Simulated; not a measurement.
# SeBi2Te2, r2SCAN: a self-consistent calculation at fixed positions

Program: an electronic-structure code (development build), plane waves with its own PAW datasets. The cell is a known structure type with other elements put in, at an estimated volume. It was generated, and needn't be a real material.

## Input

Lengths are in Å, energies in eV and positions fractional. Keys for the starting density, mixing and convergence are left out.

```yaml
crystal:
  lattice:
    - [0.0, 4.427928, 0.0]
    - [4.427928, 0.0, 0.0]
    - [2.213964, 2.213964, -6.94915]
  atoms:
    - { symbol: Se, position: [0.0, 0.0, 0.0] }
    - { symbol: Bi, position: [0.353, 0.353, 0.294] }
    - { symbol: Bi, position: [0.647, 0.647, 0.706] }
    - { symbol: Te, position: [0.5, 0.0, 0.0] }
    - { symbol: Te, position: [0.0, 0.5, 0.0] }
kpoints:
  mp_grid: { grid: [4, 4, 3], shift: [0.5, 0.5, 0.5] }
magnetization:
  spin_polarized: false
scf:
  occupations: { method: fermi_dirac }
  lower_state_search: "off"
hamiltonian:
  pseudopotentials: { kind: paw }
  xc: r2scan
basis:
  ecutwfc: 500
```

## Result

- Free energy: -44278.7908 eV per cell, -8855.7582 eV per atom (its zero depends on the PAW datasets)
- Energy extrapolated to zero smearing: -44278.7546 eV per cell
- Valence electrons: 78
- k-points at the start of the run: 16
- Spin: not polarised

Electrons near each atom are the smooth valence density's integral over a sphere (radii in Å: Se 1.40, Bi 1.40, Te 1.40). The spheres may overlap, only waves up to 11 Å⁻¹ are summed, and the values aren't ionic charges.

| Atom | Electrons |
|---|---|
| Se 1 | 16.56 |
| Bi 2 | 12.88 |
| Bi 3 | 12.88 |
| Te 4 | 14.80 |
| Te 5 | 14.80 |

Long-wave Fourier components of the smooth valence density, as its integral over the cell times exp(-iG·r), in electrons:

| h k l | d, Å | Re | Im |
|---|---|---|---|
| 0 0 1 | 6.949 | 35.8 | 0.00 |
| 0 1 0 | 4.219 | 0.19 | 0.00 |
| 0 1 1 | 4.219 | 0.19 | 0.00 |
| 1 0 0 | 4.219 | 0.19 | 0.00 |
| 1 0 1 | 4.219 | 0.19 | 0.00 |
| 0 0 2 | 3.475 | 17.2 | 0.00 |
| 0 1 2 | 3.201 | 27.0 | 0.00 |
| 0 1 -1 | 3.201 | 27.0 | 0.00 |
| 1 0 2 | 3.201 | 27.0 | 0.00 |
| 1 0 -1 | 3.201 | 27.0 | 0.00 |
| 1 1 1 | 3.131 | 8.27 | 0.00 |
| 1 -1 0 | 3.131 | 8.25 | 0.00 |
| 1 1 0 | 2.855 | -11.4 | 0.00 |
| 1 1 2 | 2.855 | -11.4 | 0.00 |

This state isn't known to be the ground state.
